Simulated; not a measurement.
# Tl3Eu3Y3, r2SCAN: a self-consistent calculation at fixed positions

Program: an electronic-structure code (development build), plane waves with its own PAW datasets. The cell is a known structure type with other elements put in, at an estimated volume. It was generated, and needn't be a real material.

## Input

Lengths are in Å, energies in eV and positions fractional. Keys for the starting density, mixing and convergence are left out.

```yaml
crystal:
  lattice:
    - [4.167344, 7.218048, 0.0]
    - [-4.167344, 7.218048, 0.0]
    - [0.0, 0.0, 4.085779]
  atoms:
    - { symbol: Tl, position: [0.245, 0.755, 0.0] }
    - { symbol: Tl, position: [0.755, 0.0, 0.0] }
    - { symbol: Tl, position: [0.0, 0.245, 0.0] }
    - { symbol: Eu, position: [0.0, 0.0, 0.5] }
    - { symbol: Eu, position: [0.3333, 0.3334, 0.0] }
    - { symbol: Eu, position: [0.6667, 0.6666, 0.0] }
    - { symbol: "Y", position: [0.585, 0.415, 0.5] }
    - { symbol: "Y", position: [0.415, 0.0, 0.5] }
    - { symbol: "Y", position: [0.0, 0.585, 0.5] }
kpoints:
  mp_grid: { grid: [3, 3, 5], shift: [0.0, 0.0, 0.5] }
magnetization:
  spin_polarized: false
scf:
  occupations: { method: fermi_dirac }
  lower_state_search: standard
hamiltonian:
  pseudopotentials: { kind: paw }
  xc: r2scan
basis:
  ecutwfc: 500
```

## Result

- Free energy: -72272.6379 eV per cell, -8030.2931 eV per atom (its zero depends on the PAW datasets)
- Energy extrapolated to zero smearing: -72272.3838 eV per cell
- Valence electrons: 123
- k-points at the start of the run: 23 (the crystal's symmetry wasn't imposed)
- Spin: not polarised

Electrons near each atom are the smooth valence density's integral over a sphere (radii in Å: Tl 1.40, Eu 1.40, Y 1.40). The spheres may overlap, only waves up to 11 Å⁻¹ are summed, and the values aren't ionic charges.

| Atom | Electrons |
|---|---|
| Tl 1 | 11.50 |
| Tl 2 | 11.50 |
| Tl 3 | 11.50 |
| Eu 4 | 15.02 |
| Eu 5 | 14.90 |
| Eu 6 | 14.90 |
| Y 7 | 8.86 |
| Y 8 | 8.86 |
| Y 9 | 8.86 |

Long-wave Fourier components of the smooth valence density, as its integral over the cell times exp(-iG·r), in electrons:

| h k l | d, Å | Re | Im |
|---|---|---|---|
| 0 1 0 | 7.218 | 5.43 | 0.00 |
| 1 0 0 | 7.218 | 5.44 | 0.00 |
| 1 1 0 | 7.218 | 5.44 | 0.00 |
| 1 -1 0 | 4.167 | 19.3 | 4.51 |
| 1 2 0 | 4.167 | 19.3 | 4.49 |
| 2 1 0 | 4.167 | 19.3 | -4.49 |
| 0 0 1 | 4.086 | 18.4 | 0.00 |
| 0 2 0 | 3.609 | 4.17 | -0.02 |
| 2 0 0 | 3.609 | 4.15 | 0.02 |
| 2 2 0 | 3.609 | 4.15 | 0.00 |
| 0 1 1 | 3.556 | -8.72 | 0.00 |
| 0 1 -1 | 3.556 | -8.75 | 0.00 |
| 1 0 1 | 3.556 | -8.71 | 0.00 |
| 1 0 -1 | 3.556 | -8.74 | 0.00 |

This state isn't known to be the ground state.
